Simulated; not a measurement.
# TiF6ZrSc, a composed functional: a self-consistent calculation at fixed positions

Program: an electronic-structure code (development build), plane waves with its own PAW datasets. The cell is a crystal's, with a point defect. It was generated, and needn't be a real material.

## Input

Lengths are in Å, energies in eV and positions fractional. Keys for the starting density, mixing and convergence are left out.

```yaml
crystal:
  lattice:
    - [0.069234, 4.548171, 4.306714]
    - [4.436902, 0.091546, 4.284402]
    - [4.446459, 4.535416, 0.081989]
  atoms:
    - { symbol: Ti, position: [0.50575, 0.460267, 0.503048] }
    - { symbol: F, position: [0.224, 0.227699, 0.738969] }
    - { symbol: F, position: [0.736801, 0.758417, 0.234135] }
    - { symbol: F, position: [0.767981, 0.237719, 0.22914] }
    - { symbol: F, position: [0.26077, 0.761805, 0.755425] }
    - { symbol: F, position: [0.244333, 0.765803, 0.226451] }
    - { symbol: F, position: [0.751519, 0.264714, 0.728622] }
    - { symbol: Zr, position: [0.989509, 0.991818, 0.030104] }
    - { symbol: Sc, position: [0.190144, 0.249626, 0.282762] }
kpoints:
  mp_grid: { grid: [4, 4, 4], shift: [0.0, 0.5, 0.5] }
magnetization:
  spin_polarized: false
scf:
  occupations: { method: fermi_dirac }
  lower_state_search: "off"
hamiltonian:
  pseudopotentials: { kind: paw }
  xc:
    exchange: { pbe: { weight: 1.0, kappa: 0.593, mu: 0.1565 } }
    correlation: pbe
basis:
  ecutwfc: 420
```

## Result

- Free energy: -13549.8826 eV per cell, -1505.5425 eV per atom (its zero depends on the PAW datasets)
- Energy extrapolated to zero smearing: -13549.6615 eV per cell
- Valence electrons: 77
- k-points at the start of the run: 32
- Spin: not polarised

Electrons near each atom are the smooth valence density's integral over a sphere (radii in Å: Ti 1.40, F 0.96, Zr 1.40, Sc 1.40). The spheres may overlap, only waves up to 11 Å⁻¹ are summed, and the values aren't ionic charges.

| Atom | Electrons |
|---|---|
| Ti 1 | 10.60 |
| F 2 | 6.71 |
| F 3 | 6.68 |
| F 4 | 6.73 |
| F 5 | 6.65 |
| F 6 | 6.68 |
| F 7 | 6.65 |
| Zr 8 | 10.28 |
| Sc 9 | 9.25 |

Long-wave Fourier components of the smooth valence density, as its integral over the cell times exp(-iG·r), in electrons:

| h k l | d, Å | Re | Im |
|---|---|---|---|
| 1 1 1 | 5.154 | 1.45 | 6.40 |
| 1 0 0 | 5.047 | 3.34 | -7.01 |
| 0 0 1 | 5.025 | -1.35 | -9.65 |
| 0 1 0 | 5.014 | 1.65 | -10.4 |
| 1 0 1 | 4.495 | 21.7 | -2.83 |
| 0 1 1 | 4.406 | 21.5 | 4.17 |
| 1 1 0 | 4.253 | 21.9 | -4.32 |
| 1 1 2 | 3.174 | 8.59 | 0.82 |
| 2 1 1 | 3.127 | 8.57 | -1.79 |
| 1 -1 0 | 3.119 | 8.25 | 0.99 |
| 1 2 1 | 3.081 | 8.93 | 1.08 |
| 0 1 -1 | 3.054 | 8.64 | 7.28 |
| 1 0 -1 | 3.040 | 7.53 | 4.57 |
| 2 1 2 | 2.726 | 3.23 | -6.99 |

This state isn't known to be the ground state.
